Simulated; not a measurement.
# Fe2Cr4S8, revPBE: a self-consistent calculation at fixed positions

Program: an electronic-structure code (development build), plane waves with its own PAW datasets. The cell matches entry 9012045 of the Crystallography Open Database, at 0.977 times its volume per atom.

## Input

Lengths are in Å, energies in eV and positions fractional. Keys for the starting density, mixing and convergence are left out.

```yaml
crystal:
  lattice:
    - [0.0, 4.95857075, 4.95857075]
    - [4.95857075, 0.0, 4.95857075]
    - [4.95857075, 4.95857075, 0.0]
  atoms:
    - { symbol: Fe, position: [0.0, 0.0, 0.0] }
    - { symbol: Fe, position: [0.25, 0.25, 0.25] }
    - { symbol: Cr, position: [0.625, 0.625, 0.625] }
    - { symbol: Cr, position: [0.125, 0.625, 0.625] }
    - { symbol: Cr, position: [0.625, 0.625, 0.125] }
    - { symbol: Cr, position: [0.625, 0.125, 0.625] }
    - { symbol: S, position: [0.385, 0.385, 0.385] }
    - { symbol: S, position: [0.405, 0.865, 0.865] }
    - { symbol: S, position: [0.385, 0.385, 0.845] }
    - { symbol: S, position: [0.865, 0.405, 0.865] }
    - { symbol: S, position: [0.845, 0.385, 0.385] }
    - { symbol: S, position: [0.865, 0.865, 0.865] }
    - { symbol: S, position: [0.385, 0.845, 0.385] }
    - { symbol: S, position: [0.865, 0.865, 0.405] }
kpoints:
  mp_grid: { grid: [3, 3, 3], shift: [0.0, 0.0, 0.0] }
magnetization:
  spin_polarized: false
scf:
  occupations: { method: cold, width: 0.1575 }
  lower_state_search: "off"
hamiltonian:
  pseudopotentials: { kind: paw }
  xc: revpbe
basis:
  ecutwfc: 420
```

## Result

- Free energy: -29730.8993 eV per cell, -2123.6357 eV per atom (its zero depends on the PAW datasets)
- Energy extrapolated to zero smearing: -29730.8934 eV per cell
- Valence electrons: 136
- k-points at the start of the run: 4
- Spin: not polarised

Electrons near each atom are the smooth valence density's integral over a sphere (radii in Å: Fe 1.40, Cr 1.40, S 1.32). The spheres may overlap, only waves up to 11 Å⁻¹ are summed, and the values aren't ionic charges.

| Atom | Electrons |
|---|---|
| Fe 1 | 15.63 |
| Fe 2 | 15.63 |
| Cr 3 | 13.54 |
| Cr 4 | 13.54 |
| Cr 5 | 13.54 |
| Cr 6 | 13.54 |
| S 7 | 5.45 |
| S 8 | 5.45 |
| S 9 | 5.45 |
| S 10 | 5.45 |
| S 11 | 5.45 |
| S 12 | 5.45 |
| S 13 | 5.45 |
| S 14 | 5.45 |

Long-wave Fourier components of the smooth valence density, as its integral over the cell times exp(-iG·r), in electrons:

| h k l | d, Å | Re | Im |
|---|---|---|---|
| 0 1 0 | 5.726 | -5.53 | 5.53 |
| 1 0 0 | 5.726 | -5.53 | 5.53 |
| 0 0 1 | 5.726 | -5.53 | 5.53 |
| 1 1 1 | 5.726 | -5.53 | -5.53 |
| 1 -1 0 | 3.506 | 25.0 | 0.00 |
| 1 2 1 | 3.506 | 25.0 | 0.00 |
| 2 1 1 | 3.506 | 25.0 | 0.00 |
| 0 1 -1 | 3.506 | 25.0 | 0.00 |
| 1 0 -1 | 3.506 | 25.0 | 0.00 |
| 1 1 2 | 3.506 | 25.0 | 0.00 |
| 0 2 1 | 2.990 | 24.1 | 24.1 |
| 1 2 2 | 2.990 | 24.1 | -24.1 |
| 1 -1 1 | 2.990 | 24.1 | -24.1 |
| 1 -1 -1 | 2.990 | 24.1 | 24.1 |

This state isn't known to be the ground state.
